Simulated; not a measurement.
# Cu4La4S8, a composed functional: a self-consistent calculation at fixed positions

Program: an electronic-structure code (development build), plane waves with its own PAW datasets. The cell is a known structure type with other elements put in, at an estimated volume. It was generated, and needn't be a real material.

## Input

Lengths are in Å, energies in eV and positions fractional. Keys for the starting density, mixing and convergence are left out.

```yaml
crystal:
  lattice:
    - [6.473622, 0.0, 0.0]
    - [0.0, 7.097176, 0.0]
    - [-0.97755, 0.0, 6.71813]
  atoms:
    - { symbol: Cu, position: [0.40991, 0.15557, 0.4384] }
    - { symbol: Cu, position: [0.59009, 0.65557, 0.0616] }
    - { symbol: Cu, position: [0.59009, 0.84443, 0.5616] }
    - { symbol: Cu, position: [0.40991, 0.34443, 0.9384] }
    - { symbol: La, position: [0.80621, 0.05042, 0.19696] }
    - { symbol: La, position: [0.19379, 0.55042, 0.30304] }
    - { symbol: La, position: [0.19379, 0.94958, 0.80304] }
    - { symbol: La, position: [0.80621, 0.44958, 0.69696] }
    - { symbol: S, position: [0.4096, 0.6154, 0.7161] }
    - { symbol: S, position: [0.5904, 0.1154, 0.7839] }
    - { symbol: S, position: [0.5904, 0.3846, 0.2839] }
    - { symbol: S, position: [0.4096, 0.8846, 0.2161] }
    - { symbol: S, position: [0.0748, 0.2283, 0.4999] }
    - { symbol: S, position: [0.9252, 0.7283, 0.0001] }
    - { symbol: S, position: [0.9252, 0.7717, 0.5001] }
    - { symbol: S, position: [0.0748, 0.2717, 0.9999] }
kpoints:
  mp_grid: { grid: [3, 3, 3], shift: [0.5, 0.5, 0.0] }
magnetization:
  spin_polarized: false
scf:
  occupations: { method: fermi_dirac, width: 0.057 }
  lower_state_search: "off"
hamiltonian:
  pseudopotentials: { kind: paw }
  xc: { exchange: rpbe, correlation: pbe }
basis:
  ecutwfc: 420
```

## Result

- Free energy: -58826.8135 eV per cell, -3676.6758 eV per atom (its zero depends on the PAW datasets)
- Energy extrapolated to zero smearing: -58826.8135 eV per cell
- Valence electrons: 168
- k-points at the start of the run: 10
- Spin: not polarised

Electrons near each atom are the smooth valence density's integral over a sphere (radii in Å: Cu 1.40, La 1.40, S 1.32). The spheres may overlap, only waves up to 11 Å⁻¹ are summed, and the values aren't ionic charges.

| Atom | Electrons |
|---|---|
| Cu 1 | 18.67 |
| Cu 2 | 18.67 |
| Cu 3 | 18.67 |
| Cu 4 | 18.67 |
| La 5 | 8.29 |
| La 6 | 8.29 |
| La 7 | 8.29 |
| La 8 | 8.29 |
| S 9 | 5.50 |
| S 10 | 5.50 |
| S 11 | 5.50 |
| S 12 | 5.50 |
| S 13 | 5.53 |
| S 14 | 5.53 |
| S 15 | 5.53 |
| S 16 | 5.53 |

Long-wave Fourier components of the smooth valence density, as its integral over the cell times exp(-iG·r), in electrons:

| h k l | d, Å | Re | Im |
|---|---|---|---|
| 1 0 0 | 6.406 | -47.1 | 0.00 |
| 0 1 1 | 4.879 | -25.8 | 0.00 |
| 0 1 -1 | 4.879 | -25.8 | 0.00 |
| 1 1 0 | 4.755 | -23.5 | 0.00 |
| 1 -1 0 | 4.755 | 23.5 | 0.00 |
| 1 1 -1 | 4.093 | 19.9 | 0.00 |
| 1 -1 -1 | 4.093 | 19.9 | 0.00 |
| 1 1 1 | 3.699 | 31.9 | 0.00 |
| 1 -1 1 | 3.699 | 31.9 | 0.00 |
| 0 2 0 | 3.549 | -18.4 | 0.00 |
| 0 0 2 | 3.359 | 29.7 | 0.00 |
| 2 0 0 | 3.203 | 23.9 | 0.00 |
| 1 0 -2 | 3.168 | -51.1 | 0.00 |
| 0 2 1 | 3.138 | -19.3 | 0.00 |

This state isn't known to be the ground state.
